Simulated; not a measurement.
# Ba4Ca2, a composed functional: a self-consistent calculation at fixed positions

Program: an electronic-structure code (development build), plane waves with its own PAW datasets. The cell is a known structure type with other elements put in, at an estimated volume. It was generated, and needn't be a real material.

## Input

Lengths are in Å, energies in eV and positions fractional. Keys for the starting density, mixing and convergence are left out.

```yaml
crystal:
  lattice:
    - [0.0, 5.668218, 5.668218]
    - [5.668218, 0.0, 5.668218]
    - [5.668218, 5.668218, 0.0]
  atoms:
    - { symbol: Ba, position: [0.625, 0.625, 0.625] }
    - { symbol: Ba, position: [0.125, 0.625, 0.625] }
    - { symbol: Ba, position: [0.625, 0.625, 0.125] }
    - { symbol: Ba, position: [0.625, 0.125, 0.625] }
    - { symbol: Ca, position: [0.0, 0.0, 0.0] }
    - { symbol: Ca, position: [0.25, 0.25, 0.25] }
kpoints:
  mp_grid: { grid: [3, 3, 3], shift: [0.0, 0.0, 0.0] }
magnetization:
  spin_polarized: false
scf:
  occupations: { method: gaussian, width: 0.0419 }
  lower_state_search: "off"
hamiltonian:
  pseudopotentials: { kind: paw }
  xc:
    exchange: { pbe: { weight: 1.0, kappa: 0.804, mu: 0.1627 } }
    correlation: lda
basis:
  ecutwfc: 420
```

## Result

- Free energy: -27471.2234 eV per cell, -4578.5372 eV per atom (its zero depends on the PAW datasets)
- Energy extrapolated to zero smearing: -27471.2115 eV per cell
- Valence electrons: 60
- k-points at the start of the run: 4
- Spin: not polarised

Electrons near each atom are the smooth valence density's integral over a sphere (radii in Å: Ba 1.40, Ca 1.40). The spheres may overlap, only waves up to 11 Å⁻¹ are summed, and the values aren't ionic charges.

| Atom | Electrons |
|---|---|
| Ba 1 | 7.37 |
| Ba 2 | 7.37 |
| Ba 3 | 7.37 |
| Ba 4 | 7.37 |
| Ca 5 | 8.24 |
| Ca 6 | 8.24 |

Long-wave Fourier components of the smooth valence density, as its integral over the cell times exp(-iG·r), in electrons:

| h k l | d, Å | Re | Im |
|---|---|---|---|
| 0 0 1 | 6.545 | -2.34 | 2.34 |
| 0 1 0 | 6.545 | -2.34 | 2.34 |
| 1 0 0 | 6.545 | -2.34 | 2.34 |
| 1 1 1 | 6.545 | -2.34 | -2.34 |
| 0 1 -1 | 4.008 | 13.6 | 0.00 |
| 1 0 -1 | 4.008 | 13.6 | 0.00 |
| 1 1 2 | 4.008 | 13.6 | 0.00 |
| 1 2 1 | 4.008 | 13.6 | 0.00 |
| 1 -1 0 | 4.008 | 13.6 | 0.00 |
| 2 1 1 | 4.008 | 13.6 | 0.00 |
| 1 1 -1 | 3.418 | 11.9 | -11.9 |
| 1 2 0 | 3.418 | 11.9 | 11.9 |
| 2 1 0 | 3.418 | 11.9 | 11.9 |
| 2 2 1 | 3.418 | 11.9 | -11.9 |

This state isn't known to be the ground state.
